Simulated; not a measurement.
# Eu4Cr4, r2SCAN: a self-consistent calculation at fixed positions

Program: an electronic-structure code (development build), plane waves with its own PAW datasets. The cell is a known structure type with other elements put in, at an estimated volume. It was generated, and needn't be a real material.

## Input

Lengths are in Å, energies in eV and positions fractional. Keys for the starting density, mixing and convergence are left out.

```yaml
crystal:
  lattice:
    - [4.10566794, 0.0, -4.10586415]
    - [2.05283347, -5.84323173, 0.0]
    - [4.10566794, 0.0, 4.10586415]
  atoms:
    - { symbol: Eu, position: [0.04786, 0.30856, 0.29786] }
    - { symbol: Eu, position: [0.54786, 0.30856, 0.79786] }
    - { symbol: Eu, position: [0.45214, 0.69144, 0.20214] }
    - { symbol: Eu, position: [0.95214, 0.69144, 0.70214] }
    - { symbol: Cr, position: [0.40397, 0.88412, 0.65397] }
    - { symbol: Cr, position: [0.90397, 0.88412, 0.15397] }
    - { symbol: Cr, position: [0.09603, 0.11588, 0.84603] }
    - { symbol: Cr, position: [0.59603, 0.11588, 0.34603] }
kpoints:
  mp_grid: { grid: [3, 3, 3], shift: [0.5, 0.5, 0.5] }
magnetization:
  spin_polarized: true
scf:
  occupations: { method: cold, width: 0.0931 }
hamiltonian:
  pseudopotentials: { kind: paw }
  xc: r2scan
basis:
  ecutwfc: 500
```

## Result

- Free energy: -48647.7726 eV per cell, -6080.9716 eV per atom (its zero depends on the PAW datasets)
- Energy extrapolated to zero smearing: -48647.7740 eV per cell
- Valence electrons: 124
- k-points at the start of the run: 14 (the crystal's symmetry wasn't imposed)
- Spin: collinear
- Total spin moment of the cell: about 0.0 μB

Electrons near each atom are the smooth valence density's integral over a sphere (radii in Å: Eu 1.40, Cr 1.40). The spheres may overlap, only waves up to 11 Å⁻¹ are summed, and the values aren't ionic charges. The spin moments are the program's own, from other spheres that don't overlap.

| Atom | Electrons | Spin moment, μB |
|---|---|---|
| Eu 1 | 14.88 | -6.80 |
| Eu 2 | 14.88 | -6.80 |
| Eu 3 | 14.88 | 6.80 |
| Eu 4 | 14.88 | 6.80 |
| Cr 5 | 13.26 | -3.37 |
| Cr 6 | 13.26 | -3.37 |
| Cr 7 | 13.26 | 3.37 |
| Cr 8 | 13.26 | 3.37 |

Long-wave Fourier components of the smooth valence density, as its integral over the cell times exp(-iG·r), in electrons:

| h k l | d, Å | Re | Im |
|---|---|---|---|
| 0 1 0 | 5.843 | 16.8 | 0.00 |
| 1 0 1 | 3.874 | 14.0 | 0.00 |
| 1 1 1 | 3.874 | 14.0 | 0.00 |
| 1 1 -1 | 3.359 | 13.0 | 0.00 |
| 1 -1 -1 | 3.359 | -13.0 | 0.00 |
| 0 2 0 | 2.922 | -24.1 | 0.00 |
| 1 -1 1 | 2.826 | 52.6 | 0.00 |
| 1 2 1 | 2.826 | 52.6 | 0.00 |
| 0 0 2 | 2.818 | -43.0 | 0.00 |
| 2 0 0 | 2.818 | 43.0 | 0.00 |
| 0 1 2 | 2.818 | 43.0 | 0.00 |
| 2 1 0 | 2.818 | -43.0 | 0.00 |
| 1 2 -1 | 2.381 | -51.8 | 0.00 |
| 1 -2 -1 | 2.381 | 51.8 | 0.00 |

A later search on this cell and these settings reached a state 3.1 meV per atom lower, so the state above isn't the ground state.
